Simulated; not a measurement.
# Bi2O8Li6, a composed functional: a self-consistent calculation at fixed positions

Program: an electronic-structure code (development build), plane waves with its own PAW datasets. The cell is a known structure type with other elements put in, at an estimated volume. It was generated, and needn't be a real material.

## Input

Lengths are in Å, energies in eV and positions fractional. Keys for the starting density, mixing and convergence are left out.

```yaml
crystal:
  lattice:
    - [5.268444, 0.0, 0.0]
    - [0.0, 6.224538, 0.0]
    - [-1.697511, 0.0, 4.969627]
  atoms:
    - { symbol: Bi, position: [0.0, 0.14338, 0.25] }
    - { symbol: Bi, position: [0.0, 0.85662, 0.75] }
    - { symbol: O, position: [0.2214, 0.1021, 0.9964] }
    - { symbol: O, position: [0.7786, 0.1021, 0.5036] }
    - { symbol: O, position: [0.7786, 0.8979, 0.0036] }
    - { symbol: O, position: [0.2214, 0.8979, 0.4964] }
    - { symbol: O, position: [0.7545, 0.3591, 0.0231] }
    - { symbol: O, position: [0.2455, 0.3591, 0.4769] }
    - { symbol: O, position: [0.2455, 0.6409, 0.9769] }
    - { symbol: O, position: [0.7545, 0.6409, 0.5231] }
    - { symbol: Li, position: [0.0, 0.6161, 0.25] }
    - { symbol: Li, position: [0.0, 0.3839, 0.75] }
    - { symbol: Li, position: [0.5, 0.1485, 0.75] }
    - { symbol: Li, position: [0.5, 0.8515, 0.25] }
    - { symbol: Li, position: [0.5, 0.4227, 0.25] }
    - { symbol: Li, position: [0.5, 0.5773, 0.75] }
kpoints:
  mp_grid: { grid: [4, 3, 4], shift: [0.0, 0.0, 0.0] }
magnetization:
  spin_polarized: false
scf:
  occupations: { method: gaussian, width: 0.0878 }
  lower_state_search: "off"
hamiltonian:
  pseudopotentials: { kind: paw }
  xc: { exchange: { rpbe: 0.11, slater: 0.89 }, correlation: lda }
basis:
  ecutwfc: 420
```

## Result

- Free energy: -29945.0612 eV per cell, -1871.5663 eV per atom (its zero depends on the PAW datasets)
- Energy extrapolated to zero smearing: -29945.0612 eV per cell
- Valence electrons: 96
- k-points at the start of the run: 20
- Spin: not polarised

Electrons near each atom are the smooth valence density's integral over a sphere (radii in Å: Bi 1.40, O 0.95, Li 1.40). The spheres may overlap, only waves up to 11 Å⁻¹ are summed, and the values aren't ionic charges.

| Atom | Electrons |
|---|---|
| Bi 1 | 13.61 |
| Bi 2 | 13.61 |
| O 3 | 5.72 |
| O 4 | 5.72 |
| O 5 | 5.72 |
| O 6 | 5.72 |
| O 7 | 5.71 |
| O 8 | 5.71 |
| O 9 | 5.71 |
| O 10 | 5.71 |
| Li 11 | 3.09 |
| Li 12 | 3.09 |
| Li 13 | 3.12 |
| Li 14 | 3.12 |
| Li 15 | 3.08 |
| Li 16 | 3.08 |

Long-wave Fourier components of the smooth valence density, as the integral over the cell of the density times exp(-iG·r), in electrons:

| h k l | d, Å | Re | Im |
|---|---|---|---|
| 0 1 0 | 6.224 | 13.8 | 0.00 |
| 1 0 0 | 4.986 | 22.4 | 0.00 |
| 1 1 0 | 3.891 | 12.6 | 0.00 |
| 1 -1 0 | 3.891 | 12.6 | 0.00 |
| 0 1 1 | 3.884 | -12.9 | 0.00 |
| 0 1 -1 | 3.884 | 12.9 | 0.00 |
| 1 1 -1 | 3.526 | 16.5 | 0.00 |
| 1 -1 -1 | 3.526 | -16.5 | 0.00 |
| 0 2 0 | 3.112 | -0.67 | 0.00 |
| 1 1 1 | 2.746 | -6.77 | 0.00 |
| 1 -1 1 | 2.746 | 6.77 | 0.00 |
| 1 2 0 | 2.640 | -2.80 | 0.00 |
| 1 -2 0 | 2.640 | -2.80 | 0.00 |
| 0 2 1 | 2.638 | -7.71 | 0.00 |

This state isn't known to be the ground state.
